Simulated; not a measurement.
# Cu3NbSe4, r2SCAN: a self-consistent calculation at fixed positions

Program: an electronic-structure code (development build), plane waves with its own PAW datasets. The cell is a known structure type with other elements put in, then strained and with its atoms displaced. It was generated, and needn't be a real material.

## Input

Lengths are in Å, energies in eV and positions fractional. Keys for the starting density, mixing and convergence are left out.

```yaml
crystal:
  lattice:
    - [5.807813, 0.046472, 0.053093]
    - [0.046472, 5.70937, -0.044103]
    - [0.053093, -0.044103, 5.722645]
  atoms:
    - { symbol: Cu, position: [0.497321, 0.026331, 0.019149] }
    - { symbol: Cu, position: [0.016484, 0.504434, 0.996977] }
    - { symbol: Cu, position: [0.994051, 0.016464, 0.489241] }
    - { symbol: Nb, position: [0.023524, 0.030435, 0.983716] }
    - { symbol: Se, position: [0.306416, 0.278106, 0.231775] }
    - { symbol: Se, position: [0.263364, 0.75021, 0.737667] }
    - { symbol: Se, position: [0.791829, 0.777163, 0.23304] }
    - { symbol: Se, position: [0.762811, 0.224919, 0.73921] }
kpoints:
  mp_grid: { grid: [3, 3, 3], shift: [0.5, 0.5, 0.0] }
magnetization:
  spin_polarized: false
scf:
  occupations: { method: fermi_dirac }
  lower_state_search: "off"
hamiltonian:
  pseudopotentials: { kind: paw }
  xc: r2scan
basis:
  ecutwfc: 500
```

## Result

- Free energy: -46373.7198 eV per cell, -5796.7150 eV per atom (its zero depends on the PAW datasets)
- Energy extrapolated to zero smearing: -46373.7196 eV per cell
- Valence electrons: 134
- k-points at the start of the run: 14
- Spin: not polarised

Electrons near each atom are the smooth valence density's integral over a sphere (radii in Å: Cu 1.40, Nb 1.40, Se 1.40). The spheres may overlap, only waves up to 11 Å⁻¹ are summed, and the values aren't ionic charges.

| Atom | Electrons |
|---|---|
| Cu 1 | 18.75 |
| Cu 2 | 18.53 |
| Cu 3 | 18.65 |
| Nb 4 | 11.46 |
| Se 5 | 15.20 |
| Se 6 | 15.05 |
| Se 7 | 15.22 |
| Se 8 | 15.28 |

Long-wave Fourier components of the smooth valence density, as the integral over the cell of the density times exp(-iG·r), in electrons:

| h k l | d, Å | Re | Im |
|---|---|---|---|
| 1 0 0 | 5.806 | 26.6 | -2.67 |
| 0 0 1 | 5.721 | 28.9 | -1.77 |
| 0 1 0 | 5.708 | 29.6 | -5.99 |
| 1 0 1 | 4.114 | -7.12 | -0.68 |
| 1 1 0 | 4.104 | -4.79 | 12.3 |
| 0 1 -1 | 4.073 | -7.62 | -2.10 |
| 1 0 -1 | 4.038 | -8.17 | -6.91 |
| 1 -1 0 | 4.038 | -7.16 | 1.57 |
| 0 1 1 | 4.010 | -8.45 | -2.79 |
| 1 1 1 | 3.338 | -30.9 | 48.7 |
| 1 -1 1 | 3.337 | -40.4 | -48.3 |
| 1 1 -1 | 3.332 | -53.2 | -40.7 |
| 1 -1 -1 | 3.262 | -26.3 | 39.8 |
| 2 0 0 | 2.903 | 10.6 | 12.6 |

This state isn't known to be the ground state.
